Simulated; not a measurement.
# Si4Hf4Pt4, a composed functional: a self-consistent calculation at fixed positions

Program: an electronic-structure code (development build), plane waves with its own PAW datasets. The cell is strained, with displaced atoms. It was generated, and needn't be a real material.

## Input

Lengths are in Å, energies in eV and positions fractional. Keys for the starting density, mixing and convergence are left out.

```yaml
crystal:
  lattice:
    - [6.404417, 0.090432, -0.083488]
    - [0.053619, 3.871263, -0.013025]
    - [-0.095688, -0.025178, 7.566856]
  atoms:
    - { symbol: Si, position: [0.778691, 0.252588, 0.642609] }
    - { symbol: Si, position: [0.75219, 0.759516, 0.141499] }
    - { symbol: Si, position: [0.275272, 0.232746, 0.879673] }
    - { symbol: Si, position: [0.25959, 0.739799, 0.359828] }
    - { symbol: Hf, position: [0.03301, 0.243532, 0.188844] }
    - { symbol: Hf, position: [0.487662, 0.784187, 0.674238] }
    - { symbol: Hf, position: [0.5195, 0.263674, 0.307475] }
    - { symbol: Hf, position: [0.994163, 0.746833, 0.806147] }
    - { symbol: Pt, position: [0.148121, 0.259003, 0.574252] }
    - { symbol: Pt, position: [0.349066, 0.759003, 0.055387] }
    - { symbol: Pt, position: [0.63741, 0.270445, 0.940087] }
    - { symbol: Pt, position: [0.841074, 0.756398, 0.432149] }
kpoints:
  mp_grid: { grid: [3, 5, 3], shift: [0.5, 0.0, 0.5] }
magnetization:
  spin_polarized: false
scf:
  occupations: { method: fermi_dirac }
  lower_state_search: "off"
hamiltonian:
  pseudopotentials: { kind: paw }
  xc: { exchange: rpbe, correlation: pbe }
basis:
  ecutwfc: 420
```

## Result

- Free energy: -115648.6707 eV per cell, -9637.3892 eV per atom (its zero depends on the PAW datasets)
- Energy extrapolated to zero smearing: -115648.6310 eV per cell
- Valence electrons: 192
- k-points at the start of the run: 23
- Spin: not polarised

Electrons near each atom are the smooth valence density's integral over a sphere (radii in Å: Si 1.40, Hf 1.40, Pt 1.40). The spheres may overlap, only waves up to 11 Å⁻¹ are summed, and the values aren't ionic charges.

| Atom | Electrons |
|---|---|
| Si 1 | 4.03 |
| Si 2 | 4.05 |
| Si 3 | 4.28 |
| Si 4 | 3.97 |
| Hf 5 | 24.11 |
| Hf 6 | 24.07 |
| Hf 7 | 24.16 |
| Hf 8 | 24.13 |
| Pt 9 | 17.30 |
| Pt 10 | 17.45 |
| Pt 11 | 17.33 |
| Pt 12 | 17.34 |

Long-wave Fourier components of the smooth valence density, as the integral over the cell of the density times exp(-iG·r), in electrons:

| h k l | d, Å | Re | Im |
|---|---|---|---|
| 0 0 1 | 7.565 | -0.79 | -0.09 |
| 1 0 0 | 6.401 | -1.85 | -3.14 |
| 1 0 -1 | 4.949 | -0.22 | -5.20 |
| 1 0 1 | 4.826 | 2.05 | -1.49 |
| 0 1 0 | 3.870 | 1.99 | -0.30 |
| 0 0 2 | 3.782 | -21.1 | -3.99 |
| 0 1 -1 | 3.454 | 44.1 | -5.38 |
| 0 1 1 | 3.437 | -46.9 | 0.27 |
| 1 1 0 | 3.353 | -3.32 | -0.76 |
| 1 0 -2 | 3.293 | 22.3 | 1.05 |
| 1 -1 0 | 3.272 | 0.18 | -2.07 |
| 1 0 2 | 3.221 | -32.3 | 1.04 |
| 2 0 0 | 3.200 | 51.5 | -7.55 |
| 1 1 -1 | 3.087 | 28.7 | 4.12 |

This state isn't known to be the ground state.
